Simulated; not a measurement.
# La4S4O4, r2SCAN: a self-consistent calculation at fixed positions

Program: an electronic-structure code (development build), plane waves with its own PAW datasets. The cell is a slab in vacuum. It was generated, and needn't be a real material.

## Input

Lengths are in Å, energies in eV and positions fractional. Keys for the starting density, mixing and convergence are left out.

```yaml
crystal:
  lattice:
    - [7.112159, 0.0, 0.0]
    - [-2.50386, -5.38371, 0.0]
    - [0.0, 0.0, 17.228338]
  atoms:
    - { symbol: La, position: [0.683751, 0.340787, 0.065529] }
    - { symbol: La, position: [0.329594, 0.160455, 0.234492] }
    - { symbol: La, position: [0.323432, 0.658935, 0.067881] }
    - { symbol: La, position: [0.686694, 0.845478, 0.234342] }
    - { symbol: S, position: [0.017328, 0.389639, 0.276753] }
    - { symbol: S, position: [0.006729, 0.130214, 0.103108] }
    - { symbol: S, position: [0.013621, 0.627888, 0.192175] }
    - { symbol: S, position: [0.999458, 0.875674, 0.021624] }
    - { symbol: O, position: [0.515573, 0.505478, 0.317813] }
    - { symbol: O, position: [0.511057, 0.009006, 0.148279] }
    - { symbol: O, position: [0.512077, 0.508163, 0.148597] }
    - { symbol: O, position: [0.51161, 0.998409, 0.319788] }
kpoints:
  mp_grid: { grid: [3, 4, 1], shift: [0.0, 0.5, 0.0] }
magnetization:
  spin_polarized: false
scf:
  occupations: { method: cold, width: 0.1179 }
  lower_state_search: "off"
hamiltonian:
  pseudopotentials: { kind: paw }
  xc: r2scan
basis:
  ecutwfc: 500
```

## Result

- Free energy: -30968.8202 eV per cell, -2580.7350 eV per atom (its zero depends on the PAW datasets)
- Energy extrapolated to zero smearing: -30968.8178 eV per cell
- Valence electrons: 92
- k-points at the start of the run: 6
- Spin: not polarised

Electrons near each atom are the smooth valence density's integral over a sphere (radii in Å: La 1.40, S 1.32, O 0.95). The spheres may overlap, only waves up to 11 Å⁻¹ are summed, and the values aren't ionic charges.

| Atom | Electrons |
|---|---|
| La 1 | 8.20 |
| La 2 | 8.24 |
| La 3 | 8.19 |
| La 4 | 8.29 |
| S 5 | 5.37 |
| S 6 | 5.49 |
| S 7 | 5.49 |
| S 8 | 5.42 |
| O 9 | 5.49 |
| O 10 | 5.74 |
| O 11 | 5.73 |
| O 12 | 5.49 |

Long-wave Fourier components of the smooth valence density, as its integral over the cell times exp(-iG·r), in electrons:

| h k l | d, Å | Re | Im |
|---|---|---|---|
| 0 0 1 | 17.228 | 34.6 | -65.8 |
| 0 0 2 | 8.614 | -19.5 | -28.3 |
| 1 0 0 | 6.449 | -17.5 | 1.22 |
| 1 0 1 | 6.040 | 1.95 | 16.7 |
| 1 0 -1 | 6.040 | 0.19 | -16.5 |
| 0 0 3 | 5.743 | 1.05 | -0.87 |
| 1 -1 0 | 5.403 | -0.25 | 0.22 |
| 0 1 0 | 5.384 | -0.10 | 0.38 |
| 1 0 2 | 5.162 | 10.5 | 0.38 |
| 1 0 -2 | 5.162 | 10.9 | -0.86 |
| 1 -1 1 | 5.155 | 1.07 | -2.60 |
| 1 -1 -1 | 5.155 | -2.85 | -2.04 |
| 0 1 1 | 5.139 | -2.33 | 1.62 |
| 0 1 -1 | 5.139 | 0.26 | 2.56 |

This state isn't known to be the ground state.
